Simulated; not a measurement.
# S2Cu, a composed functional: a self-consistent calculation at fixed positions

Program: an electronic-structure code (development build), plane waves with its own PAW datasets. The cell is a known structure type with other elements put in, at an estimated volume. It was generated, and needn't be a real material.

## Input

Lengths are in Å, energies in eV and positions fractional. Keys for the starting density, mixing and convergence are left out.

```yaml
crystal:
  lattice:
    - [3.30093295, 0.0, 0.0]
    - [1.65046648, -2.8718705, 0.0]
    - [0.0, 0.0, -14.70688975]
  atoms:
    - { symbol: S, position: [0.253, 0.494, 0.60526], spin: 0.0 }
    - { symbol: S, position: [0.253, 0.494, 0.39474], spin: 0.0 }
    - { symbol: Cu, position: [0.9202, 0.1596, 0.5], spin: 1.0 }
kpoints:
  mp_grid: { grid: [4, 4, 1], shift: [0, 0, 0] }
magnetization:
  spin_polarized: true
scf:
  occupations: { method: cold, width: 0.2343 }
hamiltonian:
  pseudopotentials: { kind: paw }
  xc:
    exchange: hjs_pbesol
    correlation: pbesol
    exx: { coeff: 0.154, omega: 0.256 }
basis:
  ecutwfc: 420
```

## Result

The hybrid ran on the mesh above. Its free energy and density were then corrected to a 6×6×2 mesh, by adding the change that a PBEsol run showed between the two meshes.

- Free energy: -8369.4129 eV per cell, -2789.8043 eV per atom (its zero depends on the PAW datasets)
- Valence electrons: 31
- k-points at the start of the run: 7
- Spin: collinear
- Total spin moment of the cell: about 0.3 μB

Electrons near each atom are the smooth valence density's integral over a sphere (radii in Å: S 1.32, Cu 1.40). The spheres may overlap, only waves up to 11 Å⁻¹ are summed, and the values aren't ionic charges. The spin moments are the program's own, from other spheres that don't overlap.

| Atom | Electrons | Spin moment, μB |
|---|---|---|
| S 1 | 5.01 | 0.10 |
| S 2 | 5.01 | 0.10 |
| Cu 3 | 18.55 | 0.02 |

Long-wave Fourier components of the smooth valence density, as its integral over the cell times exp(-iG·r), in electrons:

| h k l | d, Å | Re | Im |
|---|---|---|---|
| 0 0 1 | 14.707 | -27.9 | 0.00 |
| 0 0 2 | 7.353 | 20.5 | 0.00 |
| 0 0 3 | 4.902 | -13.5 | 0.00 |
| 0 0 4 | 3.677 | 9.79 | 0.00 |
| 0 0 5 | 2.941 | -9.55 | 0.00 |
| 0 1 0 | 2.872 | 3.01 | -12.2 |
| 1 0 0 | 2.862 | 12.4 | 2.25 |
| 1 1 0 | 2.862 | 12.4 | -2.25 |
| 0 1 1 | 2.819 | -4.04 | 12.0 |
| 0 1 -1 | 2.819 | -4.04 | 12.0 |
| 1 0 1 | 2.809 | -12.3 | -3.27 |
| 1 0 -1 | 2.809 | -12.3 | -3.27 |
| 1 1 1 | 2.809 | -12.3 | 3.27 |
| 1 1 -1 | 2.809 | -12.3 | 3.27 |

This state isn't known to be the ground state.
